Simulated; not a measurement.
# Eu2Cl2F2, PBE: a self-consistent calculation at fixed positions

Program: an electronic-structure code (development build), plane waves with its own PAW datasets. The cell is a known structure type with other elements put in, then strained and with its atoms displaced. It was generated, and needn't be a real material.

## Input

Lengths are in Å, energies in eV and positions fractional. Keys for the starting density, mixing and convergence are left out.

```yaml
crystal:
  lattice:
    - [4.039971, -0.089287, 0.007522]
    - [-0.089287, 3.878011, 0.01489]
    - [0.013171, 0.026071, 7.011699]
  atoms:
    - { symbol: Eu, position: [0.255412, 0.327417, 0.199632] }
    - { symbol: Eu, position: [0.768551, 0.770939, 0.796] }
    - { symbol: Cl, position: [0.260877, 0.201491, 0.644168] }
    - { symbol: Cl, position: [0.764263, 0.758472, 0.332963] }
    - { symbol: F, position: [0.752649, 0.243202, 0.993864] }
    - { symbol: F, position: [0.260143, 0.796742, 0.982692] }
kpoints:
  mp_grid: { grid: [5, 5, 3], shift: [0.0, 0.0, 0.5] }
magnetization:
  spin_polarized: false
scf:
  occupations: { method: fermi_dirac }
  lower_state_search: "off"
hamiltonian:
  pseudopotentials: { kind: paw }
  xc: pbe
basis:
  ecutwfc: 420
```

## Result

- Free energy: -21307.1763 eV per cell, -3551.1961 eV per atom (its zero depends on the PAW datasets)
- Energy extrapolated to zero smearing: -21306.3321 eV per cell
- Valence electrons: 62
- k-points at the start of the run: 38
- Spin: not polarised

Electrons near each atom are the smooth valence density's integral over a sphere (radii in Å: Eu 1.40, Cl 1.28, F 0.96). The spheres may overlap, only waves up to 11 Å⁻¹ are summed, and the values aren't ionic charges.

| Atom | Electrons |
|---|---|
| Eu 1 | 14.84 |
| Eu 2 | 14.86 |
| Cl 3 | 6.29 |
| Cl 4 | 6.29 |
| F 5 | 6.74 |
| F 6 | 6.75 |

Long-wave Fourier components of the smooth valence density, as its integral over the cell times exp(-iG·r), in electrons:

| h k l | d, Å | Re | Im |
|---|---|---|---|
| 0 0 1 | 7.011 | 15.3 | 0.61 |
| 1 0 0 | 4.037 | 0.81 | -0.08 |
| 0 1 0 | 3.875 | -0.27 | 1.22 |
| 0 0 2 | 3.506 | -9.75 | 0.76 |
| 1 0 1 | 3.505 | -13.5 | 1.24 |
| 1 0 -1 | 3.492 | 13.4 | -0.73 |
| 0 1 1 | 3.403 | -13.1 | 7.36 |
| 0 1 -1 | 3.381 | 12.8 | -6.94 |
| 1 -1 0 | 2.861 | 13.5 | 1.99 |
| 1 1 0 | 2.735 | -12.3 | 4.65 |
| 1 0 2 | 2.652 | -15.4 | 0.20 |
| 1 -1 -1 | 2.651 | -12.6 | 1.28 |
| 1 -1 1 | 2.646 | -3.90 | 0.84 |
| 1 0 -2 | 2.642 | 13.4 | -1.94 |

This state isn't known to be the ground state.
